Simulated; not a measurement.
# SbO, PBE: a self-consistent calculation at fixed positions

Program: an electronic-structure code (development build), plane waves with its own PAW datasets. The system is an isolated atom, molecule or cluster in a periodic box.

## Input

Lengths are in Å, energies in eV and positions fractional. Keys for the starting density, mixing and convergence are left out.

```yaml
crystal:
  lattice:
    - [12.097351, 0.0, 0.0]
    - [0.0, 12.097351, 0.0]
    - [0.0, 0.0, 12.097351]
  atoms:
    - { symbol: Sb, position: [0.5, 0.5, 0.428012793], spin: 0.61 }
    - { symbol: O, position: [0.5, 0.5, 0.571987207], spin: 3.0 }
kpoints:
  mp_grid: { grid: [1, 1, 1], shift: [0.0, 0.0, 0.0] }
magnetization:
  spin_polarized: true
scf:
  occupations: { method: gaussian, width: 0.0281 }
hamiltonian:
  pseudopotentials: { kind: paw }
  xc: pbe
basis:
  ecutwfc: 420
```

## Result

- Free energy: -7048.3269 eV per cell, -3524.1635 eV per atom (its zero depends on the PAW datasets)
- Valence electrons: 21
- Spin: collinear
- Total spin moment of the cell: about 1.0 μB

Electrons near each atom are the smooth valence density's integral over a sphere (radii in Å: Sb 1.40, O 0.95). The spheres may overlap, only waves up to 11 Å⁻¹ are summed, and the values aren't ionic charges. The spin moments are the program's own, from other spheres that don't overlap.

| Atom | Electrons | Spin moment, μB |
|---|---|---|
| Sb 1 | 13.50 | 0.04 |
| O 2 | 5.64 | 0.16 |

Long-wave Fourier components of the smooth valence density, as its integral over the cell times exp(-iG·r), in electrons:

| h k l | d, Å | Re | Im |
|---|---|---|---|
| 0 0 1 | 12.097 | -18.2 | -3.44 |
| 0 1 0 | 12.097 | -20.3 | 0.00 |
| 1 0 0 | 12.097 | -20.3 | 0.00 |
| 0 1 1 | 8.554 | 17.6 | 3.27 |
| 0 1 -1 | 8.554 | 17.6 | -3.27 |
| 1 0 1 | 8.554 | 17.6 | 3.28 |
| 1 0 -1 | 8.554 | 17.6 | -3.28 |
| 1 1 0 | 8.554 | 19.7 | 0.00 |
| 1 -1 0 | 8.554 | 19.5 | 0.00 |
| 1 1 1 | 6.984 | -17.1 | -3.17 |
| 1 1 -1 | 6.984 | -17.1 | 3.17 |
| 1 -1 1 | 6.984 | -17.0 | -3.08 |
| 1 -1 -1 | 6.984 | -17.0 | 3.08 |
| 0 0 2 | 6.049 | 11.2 | 5.35 |

This state isn't known to be the ground state.
